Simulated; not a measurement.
# Ti2O2, PBE +U: a self-consistent calculation at fixed positions

Program: an electronic-structure code (development build), plane waves with its own PAW datasets. The cell is a known structure type with other elements put in, at an estimated volume. It was generated, and needn't be a real material.

## Input

Lengths are in Å, energies in eV and positions fractional. Keys for the starting density, mixing and convergence are left out.

```yaml
crystal:
  lattice:
    - [4.48785961, 2.24392981, 2.24392981]
    - [2.24392981, 4.48785961, 2.24392981]
    - [2.24392981, 2.24392981, 4.48785961]
  atoms:
    - { symbol: Ti, position: [0.0, 0.0, 0.0], spin: 2.0 }
    - { symbol: Ti, position: [0.5, 0.5, 0.5], spin: -2.0 }
    - { symbol: O, position: [0.25, 0.25, 0.25] }
    - { symbol: O, position: [0.75, 0.75, 0.75] }
kpoints:
  mp_grid: { grid: [7, 7, 7], shift: [0.0, 0.0, 0.0] }
magnetization:
  spin_polarized: true
scf:
  occupations: { method: fermi_dirac, width: 0.032 }
hamiltonian:
  pseudopotentials: { kind: paw }
  xc: pbe
  hubbard:
    projectors: all-electron-ortho-atomic
    sites: [{ species: Ti, l: d, u_eff: 4.34 }]
basis:
  ecutwfc: 420
```

## Result

- Free energy: -6132.9715 eV per cell, -1533.2429 eV per atom (its zero depends on the PAW datasets)
- Energy extrapolated to zero smearing: -6132.9715 eV per cell
- Valence electrons: 36
- k-points at the start of the run: 172 (the crystal's symmetry wasn't imposed)
- Spin: collinear
- Total spin moment of the cell: about 0.0 μB

Electrons near each atom are the smooth valence density's integral over a sphere (radii in Å: Ti 1.40, O 0.95). The spheres may overlap, only waves up to 11 Å⁻¹ are summed, and the values aren't ionic charges. The spin moments are the program's own, from other spheres that don't overlap.

| Atom | Electrons | Spin moment, μB |
|---|---|---|
| Ti 1 | 10.98 | 1.39 |
| Ti 2 | 10.98 | -1.39 |
| O 3 | 5.75 | 0.00 |
| O 4 | 5.75 | 0.00 |

Long-wave Fourier components of the smooth valence density, as its integral over the cell times exp(-iG·r), in electrons:

| h k l | d, Å | Re | Im |
|---|---|---|---|
| 2 2 2 | 2.591 | 4.89 | 0.00 |
| 1 0 1 | 2.591 | 4.89 | 0.00 |
| 1 1 0 | 2.591 | 4.89 | 0.00 |
| 0 1 1 | 2.591 | 5.07 | 0.00 |
| 1 1 2 | 2.244 | 18.3 | 0.00 |
| 1 2 1 | 2.244 | 18.3 | 0.00 |
| 2 1 1 | 2.244 | 18.3 | 0.00 |
| 2 3 3 | 1.587 | 11.1 | 0.00 |
| 3 2 3 | 1.587 | 10.6 | 0.00 |
| 3 3 2 | 1.587 | 10.6 | 0.00 |
| 0 1 -1 | 1.587 | 10.6 | 0.00 |
| 1 0 -1 | 1.587 | 11.1 | 0.00 |
| 1 -1 0 | 1.587 | 11.1 | 0.00 |
| 3 3 4 | 1.353 | 2.05 | 0.00 |

This state isn't known to be the ground state.
